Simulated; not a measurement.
# Ga3Mg3Ce3, r2SCAN: a self-consistent calculation at fixed positions

Program: an electronic-structure code (development build), plane waves with its own PAW datasets. The cell is strained, with displaced atoms. It was generated, and needn't be a real material.

## Input

Lengths are in Å, energies in eV and positions fractional. Keys for the starting density, mixing and convergence are left out.

```yaml
crystal:
  lattice:
    - [3.81699, 6.592845, -0.062821]
    - [-3.872395, 6.624833, -0.065168]
    - [0.001418, -0.044649, 4.657979]
  atoms:
    - { symbol: Ga, position: [0.995122, 0.01357, 0.986798] }
    - { symbol: Ga, position: [0.340543, 0.331504, 0.533149] }
    - { symbol: Ga, position: [0.663765, 0.667037, 0.460861] }
    - { symbol: Mg, position: [0.764047, 0.213438, 0.50791] }
    - { symbol: Mg, position: [0.242622, 0.999786, 0.496246] }
    - { symbol: Mg, position: [0.989396, 0.767978, 0.513328] }
    - { symbol: Ce, position: [0.404453, 0.577715, 0.976944] }
    - { symbol: Ce, position: [0.58323, 0.977724, 0.036303] }
    - { symbol: Ce, position: [0.989403, 0.412881, 0.020961] }
kpoints:
  mp_grid: { grid: [3, 3, 4], shift: [0.5, 0.0, 0.5] }
magnetization:
  spin_polarized: false
scf:
  occupations: { method: fermi_dirac, width: 0.1104 }
  lower_state_search: standard
hamiltonian:
  pseudopotentials: { kind: paw }
  xc: r2scan
basis:
  ecutwfc: 500
```

## Result

- Free energy: -36922.1748 eV per cell, -4102.4639 eV per atom (its zero depends on the PAW datasets)
- Energy extrapolated to zero smearing: -36921.7175 eV per cell
- Valence electrons: 105
- k-points at the start of the run: 18
- Spin: not polarised

Electrons near each atom are the smooth valence density's integral over a sphere (radii in Å: Ga 1.40, Mg 1.40, Ce 1.40). The spheres may overlap, only waves up to 11 Å⁻¹ are summed, and the values aren't ionic charges.

| Atom | Electrons |
|---|---|
| Ga 1 | 12.01 |
| Ga 2 | 12.00 |
| Ga 3 | 12.04 |
| Mg 4 | 8.90 |
| Mg 5 | 8.88 |
| Mg 6 | 8.88 |
| Ce 7 | 9.22 |
| Ce 8 | 9.23 |
| Ce 9 | 9.22 |

Long-wave Fourier components of the smooth valence density, as its integral over the cell times exp(-iG·r), in electrons:

| h k l | d, Å | Re | Im |
|---|---|---|---|
| 0 1 0 | 6.670 | 5.09 | -0.04 |
| 1 0 0 | 6.622 | 2.95 | 1.13 |
| 1 1 0 | 6.608 | 3.11 | -0.13 |
| 0 0 1 | 4.657 | -12.9 | -0.24 |
| 1 -1 0 | 3.845 | 17.6 | 0.32 |
| 1 1 -1 | 3.842 | 11.7 | -6.91 |
| 0 1 -1 | 3.837 | 1.62 | 0.15 |
| 1 2 0 | 3.836 | 16.8 | -5.68 |
| 1 0 -1 | 3.826 | 3.12 | -1.64 |
| 2 1 0 | 3.809 | 16.8 | 1.05 |
| 0 1 1 | 3.801 | 8.04 | -0.87 |
| 1 0 1 | 3.793 | 12.3 | 1.05 |
| 1 1 1 | 3.773 | 1.73 | 1.99 |
| 0 2 0 | 3.335 | 3.55 | -1.56 |

This state isn't known to be the ground state.
